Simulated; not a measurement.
# Ba2Y2Ag2In6, PBE with spin-orbit coupling: a self-consistent calculation at fixed positions

Program: an electronic-structure code (development build), plane waves with its own PAW datasets. The cell is a known structure type with other elements put in, then strained and with its atoms displaced. It was generated, and needn't be a real material.

## Input

Lengths are in Å, energies in eV and positions fractional. Keys for the starting density, mixing and convergence are left out.

```yaml
crystal:
  lattice:
    - [4.381443, 0.045134, -0.136366]
    - [2.115842, -6.808547, -0.126886]
    - [0.345262, -0.089588, -11.117056]
  atoms:
    - { symbol: Ba, position: [0.780118, 0.486677, 0.751141] }
    - { symbol: Ba, position: [0.209559, 0.514992, 0.248887] }
    - { symbol: "Y", position: [0.017621, 0.983179, 0.008383] }
    - { symbol: "Y", position: [0.984542, 0.010557, 0.491173] }
    - { symbol: Ag, position: [0.45136, 0.060889, 0.764286] }
    - { symbol: Ag, position: [0.564393, 0.93595, 0.239759] }
    - { symbol: In, position: [0.386151, 0.278909, 0.953966] }
    - { symbol: In, position: [0.646568, 0.715431, 0.452533] }
    - { symbol: In, position: [0.659892, 0.703542, 0.038123] }
    - { symbol: In, position: [0.359537, 0.259354, 0.542698] }
    - { symbol: In, position: [0.066902, 0.84121, 0.776356] }
    - { symbol: In, position: [0.938092, 0.148605, 0.253536] }
kpoints:
  mp_grid: { grid: [4, 3, 2], shift: [0.0, 0.0, 0.0] }
magnetization:
  noncollinear: true
  spin_orbit: true
scf:
  occupations: { method: fermi_dirac }
hamiltonian:
  pseudopotentials: { kind: paw_fr }
  xc: pbe
basis:
  ecutwfc: 420
```

## Result

- Free energy: -68391.4389 eV per cell, -5699.2866 eV per atom (its zero depends on the PAW datasets)
- Energy extrapolated to zero smearing: -68391.2811 eV per cell
- Valence electrons: 158
- k-points at the start of the run: 14
- Spin: spinor wavefunctions, with every site's spin moment under 0.01 μB

Electrons near each atom are the smooth valence density's integral over a sphere (radii in Å: Ba 1.40, Y 1.40, Ag 1.40, In 1.40). The spheres may overlap, only waves up to 11 Å⁻¹ are summed, and the values aren't ionic charges.

| Atom | Electrons |
|---|---|
| Ba 1 | 7.42 |
| Ba 2 | 7.43 |
| Y 3 | 9.04 |
| Y 4 | 9.02 |
| Ag 5 | 18.19 |
| Ag 6 | 18.20 |
| In 7 | 11.52 |
| In 8 | 11.49 |
| In 9 | 11.54 |
| In 10 | 11.55 |
| In 11 | 11.63 |
| In 12 | 11.69 |

Long-wave Fourier components of the smooth valence density, as its integral over the cell times exp(-iG·r), in electrons:

| h k l | d, Å | Re | Im |
|---|---|---|---|
| 0 0 1 | 11.100 | 4.84 | -1.08 |
| 0 1 0 | 6.829 | 39.5 | 0.62 |
| 0 1 1 | 5.863 | 8.85 | 2.48 |
| 0 1 -1 | 5.771 | -6.76 | 4.07 |
| 0 0 2 | 5.550 | -14.0 | 6.38 |
| 0 1 2 | 4.345 | -20.5 | 1.96 |
| 0 1 -2 | 4.270 | -18.3 | -2.43 |
| 1 0 0 | 4.193 | -18.4 | 3.16 |
| 1 1 0 | 4.139 | -25.5 | 1.83 |
| 1 0 1 | 3.995 | 13.8 | -3.07 |
| 1 1 1 | 3.963 | -7.65 | 1.72 |
| 1 0 -1 | 3.854 | -16.5 | 1.96 |
| 1 1 -1 | 3.799 | 9.13 | 2.86 |
| 0 0 3 | 3.700 | -9.71 | -0.41 |

This state isn't known to be the ground state.
